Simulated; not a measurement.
# Co6MgP4, a composed functional: a self-consistent calculation at fixed positions

Program: an electronic-structure code (development build), plane waves with its own PAW datasets. The cell is strained, with displaced atoms. It was generated, and needn't be a real material.

## Input

Lengths are in Å, energies in eV and positions fractional. Keys for the starting density, mixing and convergence are left out.

```yaml
crystal:
  lattice:
    - [3.278864, 5.640716, 0.066631]
    - [-3.28219, 5.642637, 0.143067]
    - [-0.039092, 0.061918, 3.382068]
  atoms:
    - { symbol: Co, position: [0.526435, 0.908654, 0.038873] }
    - { symbol: Co, position: [0.950721, 0.511512, 0.034561] }
    - { symbol: Co, position: [0.545619, 0.532684, 0.028042] }
    - { symbol: Co, position: [0.181546, 0.608417, 0.548147] }
    - { symbol: Co, position: [0.576738, 0.203675, 0.504978] }
    - { symbol: Co, position: [0.175511, 0.203578, 0.441408] }
    - { symbol: Mg, position: [0.004847, 0.017865, 0.981453] }
    - { symbol: P, position: [0.856657, 0.336776, 0.385032] }
    - { symbol: P, position: [0.339811, 0.792666, 0.50894] }
    - { symbol: P, position: [0.81956, 0.806702, 0.499606] }
    - { symbol: P, position: [0.295131, 0.311634, 0.019185] }
kpoints:
  mp_grid: { grid: [3, 3, 5], shift: [0.0, 0.0, 0.0] }
magnetization:
  spin_polarized: false
scf:
  occupations: { method: methfessel_paxton, width: 0.0176 }
  lower_state_search: "off"
hamiltonian:
  pseudopotentials: { kind: paw }
  xc: { exchange: r2scan, correlation: pbe }
basis:
  ecutwfc: 500
```

## Result

- Free energy: -35749.4022 eV per cell, -3249.9457 eV per atom (its zero depends on the PAW datasets)
- Energy extrapolated to zero smearing: -35749.4020 eV per cell
- Valence electrons: 132
- k-points at the start of the run: 23
- Spin: not polarised

Electrons near each atom are the smooth valence density's integral over a sphere (radii in Å: Co 1.39, Mg 1.40, P 1.39). The spheres may overlap, only waves up to 11 Å⁻¹ are summed, and the values aren't ionic charges.

| Atom | Electrons |
|---|---|
| Co 1 | 17.14 |
| Co 2 | 18.08 |
| Co 3 | 17.17 |
| Co 4 | 17.74 |
| Co 5 | 17.07 |
| Co 6 | 18.37 |
| Mg 7 | 9.33 |
| P 8 | 6.53 |
| P 9 | 5.57 |
| P 10 | 5.19 |
| P 11 | 6.30 |

Long-wave Fourier components of the smooth valence density, as its integral over the cell times exp(-iG·r), in electrons:

| h k l | d, Å | Re | Im |
|---|---|---|---|
| 1 0 0 | 5.670 | -5.98 | -9.77 |
| 0 1 0 | 5.670 | -13.1 | -7.76 |
| 1 1 0 | 5.639 | -13.1 | -0.13 |
| 0 0 1 | 3.380 | 3.99 | -9.81 |
| 1 -1 0 | 3.280 | -9.55 | 3.24 |
| 2 1 0 | 3.262 | -8.62 | 0.20 |
| 1 2 0 | 3.261 | -6.57 | -0.54 |
| 0 1 1 | 2.954 | -11.3 | 20.9 |
| 1 1 1 | 2.947 | -14.9 | -19.6 |
| 1 0 -1 | 2.905 | -7.35 | 19.9 |
| 1 0 1 | 2.901 | -3.54 | 23.5 |
| 0 1 -1 | 2.855 | -0.63 | 21.2 |
| 1 1 -1 | 2.853 | 6.79 | -36.1 |
| 2 0 0 | 2.835 | 27.2 | -28.5 |

This state isn't known to be the ground state.
